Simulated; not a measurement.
# Hg2Zn6, r2SCANh: a self-consistent calculation at fixed positions

Program: an electronic-structure code (development build), plane waves with its own PAW datasets. The cell is a known structure type with other elements put in, at an estimated volume. It was generated, and needn't be a real material.

## Input

Lengths are in Å, energies in eV and positions fractional. Keys for the starting density, mixing and convergence are left out.

```yaml
crystal:
  lattice:
    - [6.179857, 0.0, 0.0]
    - [-3.089928, 5.351914, 0.0]
    - [0.0, 0.0, 4.966987]
  atoms:
    - { symbol: Hg, position: [0.3333, 0.6667, 0.25] }
    - { symbol: Hg, position: [0.6666, 0.3333, 0.75] }
    - { symbol: Zn, position: [0.833, 0.666, 0.25] }
    - { symbol: Zn, position: [0.167, 0.833, 0.75] }
    - { symbol: Zn, position: [0.334, 0.167, 0.25] }
    - { symbol: Zn, position: [0.167, 0.334, 0.75] }
    - { symbol: Zn, position: [0.833, 0.167, 0.25] }
    - { symbol: Zn, position: [0.666, 0.833, 0.75] }
kpoints:
  mp_grid: { grid: [2, 2, 2], shift: [0, 0, 0] }
magnetization:
  spin_polarized: false
scf:
  occupations: { method: fermi_dirac, width: 0.061 }
hamiltonian:
  pseudopotentials: { kind: paw }
  xc: r2scanh
basis:
  ecutwfc: 500
```

## Result

The hybrid ran on the mesh above. Its free energy and density were then corrected to a 4×4×4 mesh, by adding the change that an r2SCAN run showed between the two meshes.

- Free energy: -47601.7530 eV per cell, -5950.2191 eV per atom (its zero depends on the PAW datasets)
- Valence electrons: 112
- k-points at the start of the run: 6
- Spin: not polarised

Electrons near each atom are the smooth valence density's integral over a sphere (radii in Å: Hg 1.40, Zn 1.40). The spheres may overlap, only waves up to 11 Å⁻¹ are summed, and the values aren't ionic charges.

| Atom | Electrons |
|---|---|
| Hg 1 | 18.62 |
| Hg 2 | 18.62 |
| Zn 3 | 10.97 |
| Zn 4 | 10.97 |
| Zn 5 | 10.97 |
| Zn 6 | 10.97 |
| Zn 7 | 10.97 |
| Zn 8 | 10.97 |

Long-wave Fourier components of the smooth valence density, as its integral over the cell times exp(-iG·r), in electrons:

| h k l | d, Å | Re | Im |
|---|---|---|---|
| 0 1 0 | 5.352 | -6.64 | 0.00 |
| 1 0 0 | 5.352 | -6.65 | -0.01 |
| 1 -1 0 | 5.352 | -6.65 | -0.01 |
| 0 1 1 | 3.641 | 8.79 | 0.00 |
| 0 1 -1 | 3.641 | -8.79 | 0.00 |
| 1 0 1 | 3.641 | -8.79 | -0.01 |
| 1 0 -1 | 3.641 | 8.79 | 0.01 |
| 1 -1 1 | 3.641 | 8.79 | 0.01 |
| 1 -1 -1 | 3.641 | -8.79 | -0.01 |
| 1 1 0 | 3.090 | 8.56 | 0.01 |
| 1 -2 0 | 3.090 | 8.56 | 0.01 |
| 2 -1 0 | 3.090 | 8.56 | 0.02 |
| 0 2 0 | 2.676 | -34.9 | 0.00 |
| 2 0 0 | 2.676 | -34.9 | -0.01 |

This state isn't known to be the ground state.
